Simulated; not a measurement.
# Ni2AlGd2, PBE: a self-consistent calculation at fixed positions

Program: an electronic-structure code (development build), plane waves with its own PAW datasets. The cell is a known structure type with other elements put in, then strained and with its atoms displaced. It was generated, and needn't be a real material.

## Input

Lengths are in Å, energies in eV and positions fractional. Keys for the starting density, mixing and convergence are left out.

```yaml
crystal:
  lattice:
    - [-2.058113, 2.802117, 4.337452]
    - [4.145158, -0.005598, 0.017512]
    - [2.050601, 2.794705, -4.336283]
  atoms:
    - { symbol: Ni, position: [0.742167, 0.465102, 0.767398] }
    - { symbol: Ni, position: [0.25303, 0.510607, 0.256814] }
    - { symbol: Al, position: [0.017759, 0.003854, 0.994965] }
    - { symbol: Gd, position: [0.279202, 0.76748, 0.696704] }
    - { symbol: Gd, position: [0.72248, 0.210708, 0.313089] }
kpoints:
  mp_grid: { grid: [4, 5, 4], shift: [0.5, 0.5, 0.0] }
magnetization:
  spin_polarized: false
scf:
  occupations: { method: fermi_dirac }
  lower_state_search: "off"
hamiltonian:
  pseudopotentials: { kind: paw }
  xc: pbe
basis:
  ecutwfc: 420
```

## Result

- Free energy: -30869.7172 eV per cell, -6173.9434 eV per atom (its zero depends on the PAW datasets)
- Energy extrapolated to zero smearing: -30868.8663 eV per cell
- Valence electrons: 75
- k-points at the start of the run: 40
- Spin: not polarised

Electrons near each atom are the smooth valence density's integral over a sphere (radii in Å: Ni 1.38, Al 1.40, Gd 1.40). The spheres may overlap, only waves up to 11 Å⁻¹ are summed, and the values aren't ionic charges.

| Atom | Electrons |
|---|---|
| Ni 1 | 17.56 |
| Ni 2 | 17.58 |
| Al 3 | 2.23 |
| Gd 4 | 15.88 |
| Gd 5 | 15.88 |

Long-wave Fourier components of the smooth valence density, as its integral over the cell times exp(-iG·r), in electrons:

| h k l | d, Å | Re | Im |
|---|---|---|---|
| 1 0 0 | 4.706 | -4.46 | -0.18 |
| 0 0 1 | 4.705 | -7.37 | 0.29 |
| 1 0 -1 | 4.346 | 9.47 | 2.05 |
| 0 1 0 | 3.754 | -24.1 | -2.00 |
| 1 -1 -1 | 3.729 | -19.9 | -0.97 |
| 1 -1 0 | 3.335 | -25.2 | 1.82 |
| 0 1 1 | 3.327 | -18.5 | -0.84 |
| 1 0 1 | 2.798 | -6.37 | 0.87 |
| 0 1 -1 | 2.654 | 11.8 | 0.90 |
| 1 1 0 | 2.651 | 22.3 | 1.48 |
| 2 -1 -1 | 2.638 | 15.1 | -0.86 |
| 1 -1 -2 | 2.633 | 15.2 | -0.10 |
| 2 0 -1 | 2.573 | 9.73 | -0.06 |
| 1 0 -2 | 2.572 | 17.0 | 1.20 |

This state isn't known to be the ground state.
